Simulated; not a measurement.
# Ce2Ge2Pd2, PBE: a self-consistent calculation at fixed positions

Program: an electronic-structure code (development build), plane waves with its own PAW datasets. The cell is a known structure type with other elements put in, then strained and with its atoms displaced. It was generated, and needn't be a real material.

## Input

Lengths are in Å, energies in eV and positions fractional. Keys for the starting density, mixing and convergence are left out.

```yaml
crystal:
  lattice:
    - [2.294079, 3.927583, -0.0121]
    - [-2.25543, 3.905269, -0.00307]
    - [-0.014741, -0.014296, 7.383554]
  atoms:
    - { symbol: Ce, position: [0.064432, 0.976614, 0.008662] }
    - { symbol: Ce, position: [0.0434, 0.994167, 0.469195] }
    - { symbol: Ge, position: [0.782552, 0.570285, 0.801692] }
    - { symbol: Ge, position: [0.448009, 0.244364, 0.317258] }
    - { symbol: Pd, position: [0.660272, 0.632445, 0.242953] }
    - { symbol: Pd, position: [0.31345, 0.287076, 0.710907] }
kpoints:
  mp_grid: { grid: [5, 5, 3], shift: [0.5, 0.5, 0.0] }
magnetization:
  spin_polarized: false
scf:
  occupations: { method: fermi_dirac }
  lower_state_search: "off"
hamiltonian:
  pseudopotentials: { kind: paw }
  xc: pbe
basis:
  ecutwfc: 420
```

## Result

- Free energy: -35690.1685 eV per cell, -5948.3614 eV per atom (its zero depends on the PAW datasets)
- Energy extrapolated to zero smearing: -35690.0191 eV per cell
- Valence electrons: 88
- k-points at the start of the run: 38
- Spin: not polarised

Electrons near each atom are the smooth valence density's integral over a sphere (radii in Å: Ce 1.40, Ge 1.40, Pd 1.40). The spheres may overlap, only waves up to 11 Å⁻¹ are summed, and the values aren't ionic charges.

| Atom | Electrons |
|---|---|
| Ce 1 | 9.34 |
| Ce 2 | 9.48 |
| Ge 3 | 13.15 |
| Ge 4 | 13.24 |
| Pd 5 | 17.47 |
| Pd 6 | 17.42 |

Long-wave Fourier components of the smooth valence density, as the integral over the cell of the density times exp(-iG·r), in electrons:

| h k l | d, Å | Re | Im |
|---|---|---|---|
| 0 0 1 | 7.383 | -4.35 | -2.48 |
| 1 0 0 | 3.951 | -8.58 | 1.84 |
| 0 1 0 | 3.917 | -9.04 | -8.44 |
| 1 1 0 | 3.916 | -12.7 | -6.95 |
| 0 0 2 | 3.692 | -29.1 | 8.87 |
| 1 0 -1 | 3.491 | -3.80 | -4.48 |
| 1 0 1 | 3.476 | 14.8 | 19.1 |
| 1 1 -1 | 3.465 | 5.26 | 1.41 |
| 0 1 1 | 3.462 | 5.16 | 4.90 |
| 0 1 -1 | 3.458 | -10.9 | 14.7 |
| 1 1 1 | 3.454 | -1.32 | -19.9 |
| 1 0 -2 | 2.705 | 27.1 | -5.84 |
| 1 1 -2 | 2.692 | 23.4 | 3.50 |
| 1 0 2 | 2.690 | 13.2 | -9.65 |

This state isn't known to be the ground state. Spin polarisation was switched off, and a magnetic state may lie much lower.
